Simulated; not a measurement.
# Fe2C2N4, PBE with spin-orbit coupling: a self-consistent calculation at fixed positions

Program: an electronic-structure code (development build), plane waves with its own PAW datasets. The cell is a known structure type with other elements put in, at an estimated volume. It was generated, and needn't be a real material.

## Input

Lengths are in Å, energies in eV and positions fractional. Keys for the starting density, mixing and convergence are left out.

```yaml
crystal:
  lattice:
    - [1.66254916, 2.87962699, 0.0]
    - [4.98764748, -2.87962699, 0.0]
    - [-1.66254916, 0.959876, 4.73499122]
  atoms:
    - { symbol: Fe, position: [0.0, 0.0, 0.0001], spin: 4, spin_axis: [0.5389, -0.83926, 0.07236] }
    - { symbol: Fe, position: [0.5, 0.5, 0.0001], spin: 4, spin_axis: [-0.72557, 0.63968, -0.25368] }
    - { symbol: C, position: [0.0, 0.5, 0.5] }
    - { symbol: C, position: [0.5, 0.0, 0.5] }
    - { symbol: "N", position: [0.0, 0.5855, 0.7565] }
    - { symbol: "N", position: [0.5, 0.0855, 0.7565] }
    - { symbol: "N", position: [0.0, 0.4145, 0.2435] }
    - { symbol: "N", position: [0.5, 0.9145, 0.2435] }
kpoints:
  mp_grid: { grid: [5, 4, 4], shift: [0.5, 0.0, 0.5] }
magnetization:
  noncollinear: true
  spin_orbit: true
scf:
  occupations: { method: fermi_dirac, width: 0.0111 }
hamiltonian:
  pseudopotentials: { kind: paw_fr }
  xc: pbe
basis:
  ecutwfc: 420
```

## Result

- Free energy: -10996.9080 eV per cell, -1374.6135 eV per atom (its zero depends on the PAW datasets)
- Energy extrapolated to zero smearing: -10996.9070 eV per cell
- Valence electrons: 60
- k-points at the start of the run: 80
- Spin: spinor wavefunctions
- Total spin moment of the cell: about (-5.9, -5.4, -0.3) μB

Electrons near each atom are the smooth valence density's integral over a sphere (radii in Å: Fe 1.40, C 1.06, N 1.02). The spheres may overlap, only waves up to 11 Å⁻¹ are summed, and the values aren't ionic charges. The spin moments are the program's own, under a smooth weight round each atom that overlaps its neighbours', so an atom can show some of a neighbour's spin and they needn't add up to the total.

| Atom | Electrons | Spin moment (x, y, z), μB |
|---|---|---|
| Fe 1 | 15.17 | -2.49, -2.31, -0.11 |
| Fe 2 | 15.17 | -2.50, -2.30, -0.11 |
| C 3 | 5.33 | -0.12, -0.11, -0.01 |
| C 4 | 5.33 | -0.12, -0.11, -0.01 |
| N 5 | 5.38 | -0.22, -0.20, -0.01 |
| N 6 | 5.38 | -0.22, -0.20, -0.01 |
| N 7 | 5.38 | -0.22, -0.20, -0.01 |
| N 8 | 5.38 | -0.22, -0.20, -0.01 |

Long-wave Fourier components of the smooth valence density, as the integral over the cell of the density times exp(-iG·r), in electrons:

| h k l | d, Å | Re | Im |
|---|---|---|---|
| 0 0 1 | 4.735 | 21.9 | -0.02 |
| 1 -1 0 | 2.822 | 6.59 | 0.00 |
| 0 2 -1 | 2.822 | 6.58 | 0.01 |
| 1 1 0 | 2.822 | 6.59 | 0.00 |
| 1 -1 1 | 2.669 | 30.7 | -0.01 |
| 0 2 0 | 2.669 | 30.7 | 0.00 |
| 1 1 -1 | 2.669 | 30.7 | 0.01 |
| 0 0 2 | 2.368 | 11.7 | -0.02 |
| 1 -1 -1 | 2.237 | 16.1 | 0.01 |
| 0 2 -2 | 2.237 | 16.1 | 0.02 |
| 1 1 1 | 2.237 | 16.1 | -0.01 |
| 1 -1 2 | 2.022 | 22.3 | -0.02 |
| 0 2 1 | 2.022 | 22.4 | -0.01 |
| 1 1 -2 | 2.022 | 22.3 | 0.02 |

This state isn't known to be the ground state.
